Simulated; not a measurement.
# Ir2Sb4, LDA with spin-orbit coupling: a self-consistent calculation at fixed positions

Program: an electronic-structure code (development build), plane waves with its own PAW datasets. The cell is a known structure type with other elements put in, at an estimated volume. It was generated, and needn't be a real material.

## Input

Lengths are in Å, energies in eV and positions fractional. Keys for the starting density, mixing and convergence are left out.

```yaml
crystal:
  lattice:
    - [5.858892, 0.0, 0.0]
    - [0.0, 6.674381, 0.0]
    - [0.0, 0.0, 3.204208]
  atoms:
    - { symbol: Ir, position: [0.0, 0.0, 0.0] }
    - { symbol: Ir, position: [0.5, 0.5, 0.5] }
    - { symbol: Sb, position: [0.17, 0.3666, 0.0] }
    - { symbol: Sb, position: [0.83, 0.6334, 0.0] }
    - { symbol: Sb, position: [0.67, 0.1334, 0.5] }
    - { symbol: Sb, position: [0.33, 0.8666, 0.5] }
kpoints:
  mp_grid: { grid: [3, 3, 6], shift: [0.5, 0.5, 0.0] }
magnetization:
  noncollinear: true
  spin_orbit: true
scf:
  occupations: { method: fermi_dirac }
hamiltonian:
  pseudopotentials: { kind: paw_fr }
  xc: lda
basis:
  ecutwfc: 420
```

## Result

- Free energy: -48741.6919 eV per cell, -8123.6153 eV per atom (its zero depends on the PAW datasets)
- Energy extrapolated to zero smearing: -48741.6482 eV per cell
- Valence electrons: 94
- k-points at the start of the run: 16
- Spin: spinor wavefunctions, with every site's spin moment under 0.01 μB

Electrons near each atom are the smooth valence density's integral over a sphere (radii in Å: Ir 1.40, Sb 1.40). The spheres may overlap, only waves up to 11 Å⁻¹ are summed, and the values aren't ionic charges.

| Atom | Electrons |
|---|---|
| Ir 1 | 16.14 |
| Ir 2 | 16.14 |
| Sb 3 | 13.34 |
| Sb 4 | 13.34 |
| Sb 5 | 13.34 |
| Sb 6 | 13.34 |

Long-wave Fourier components of the smooth valence density, as the integral over the cell of the density times exp(-iG·r), in electrons:

| h k l | d, Å | Re | Im |
|---|---|---|---|
| 1 1 0 | 4.403 | 11.7 | 0.00 |
| 1 -1 0 | 4.403 | 11.7 | 0.00 |
| 0 2 0 | 3.337 | 17.9 | 0.00 |
| 2 0 0 | 2.929 | 0.85 | 0.00 |
| 1 2 0 | 2.900 | 29.9 | 0.00 |
| 1 -2 0 | 2.900 | -29.9 | 0.00 |
| 0 1 1 | 2.889 | -3.84 | 0.00 |
| 0 1 -1 | 2.889 | -3.84 | 0.00 |
| 1 0 1 | 2.811 | 34.8 | 0.00 |
| 1 0 -1 | 2.811 | 34.8 | 0.00 |
| 2 1 0 | 2.682 | -20.2 | 0.00 |
| 2 -1 0 | 2.682 | 20.2 | 0.00 |
| 1 1 1 | 2.591 | -20.2 | 0.00 |
| 1 1 -1 | 2.591 | -20.2 | 0.00 |

This state isn't known to be the ground state.
